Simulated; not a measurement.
# Cd3Nb, r2SCAN: a self-consistent calculation at fixed positions

Program: an electronic-structure code (development build), plane waves with its own PAW datasets. The cell is a known structure type with other elements put in, at an estimated volume. It was generated, and needn't be a real material.

## Input

Lengths are in Å, energies in eV and positions fractional. Keys for the starting density, mixing and convergence are left out.

```yaml
crystal:
  lattice:
    - [4.511032, 0.0, 0.0]
    - [0.0, 4.511032, 0.0]
    - [0.0, 0.0, 4.511032]
  atoms:
    - { symbol: Cd, position: [0.0, 0.5, 0.5] }
    - { symbol: Cd, position: [0.5, 0.0, 0.5] }
    - { symbol: Cd, position: [0.5, 0.5, 0.0] }
    - { symbol: Nb, position: [0.0, 0.0, 0.0] }
kpoints:
  mp_grid: { grid: [4, 4, 4], shift: [0.5, 0.5, 0.5] }
magnetization:
  spin_polarized: false
scf:
  occupations: { method: fermi_dirac, width: 0.0353 }
  lower_state_search: "off"
hamiltonian:
  pseudopotentials: { kind: paw }
  xc: r2scan
basis:
  ecutwfc: 500
```

## Result

- Free energy: -29367.1552 eV per cell, -7341.7888 eV per atom (its zero depends on the PAW datasets)
- Energy extrapolated to zero smearing: -29367.1453 eV per cell
- Valence electrons: 73
- k-points at the start of the run: 4
- Spin: not polarised

Electrons near each atom are the smooth valence density's integral over a sphere (radii in Å: Cd 1.40, Nb 1.40). The spheres may overlap, only waves up to 11 Å⁻¹ are summed, and the values aren't ionic charges.

| Atom | Electrons |
|---|---|
| Cd 1 | 18.72 |
| Cd 2 | 18.72 |
| Cd 3 | 18.72 |
| Nb 4 | 10.92 |

Long-wave Fourier components of the smooth valence density, as its integral over the cell times exp(-iG·r), in electrons:

| h k l | d, Å | Re | Im |
|---|---|---|---|
| 0 0 1 | 4.511 | -7.03 | 0.00 |
| 0 1 0 | 4.511 | -7.03 | 0.00 |
| 1 0 0 | 4.511 | -7.03 | 0.00 |
| 0 1 1 | 3.190 | -6.96 | 0.00 |
| 0 1 -1 | 3.190 | -6.96 | 0.00 |
| 1 0 1 | 3.190 | -6.96 | 0.00 |
| 1 0 -1 | 3.190 | -6.96 | 0.00 |
| 1 1 0 | 3.190 | -6.96 | 0.00 |
| 1 -1 0 | 3.190 | -6.96 | 0.00 |
| 1 1 1 | 2.604 | 41.9 | 0.00 |
| 1 1 -1 | 2.604 | 41.9 | 0.00 |
| 1 -1 1 | 2.604 | 41.9 | 0.00 |
| 1 -1 -1 | 2.604 | 41.9 | 0.00 |
| 0 0 2 | 2.256 | 36.3 | 0.00 |

This state isn't known to be the ground state.
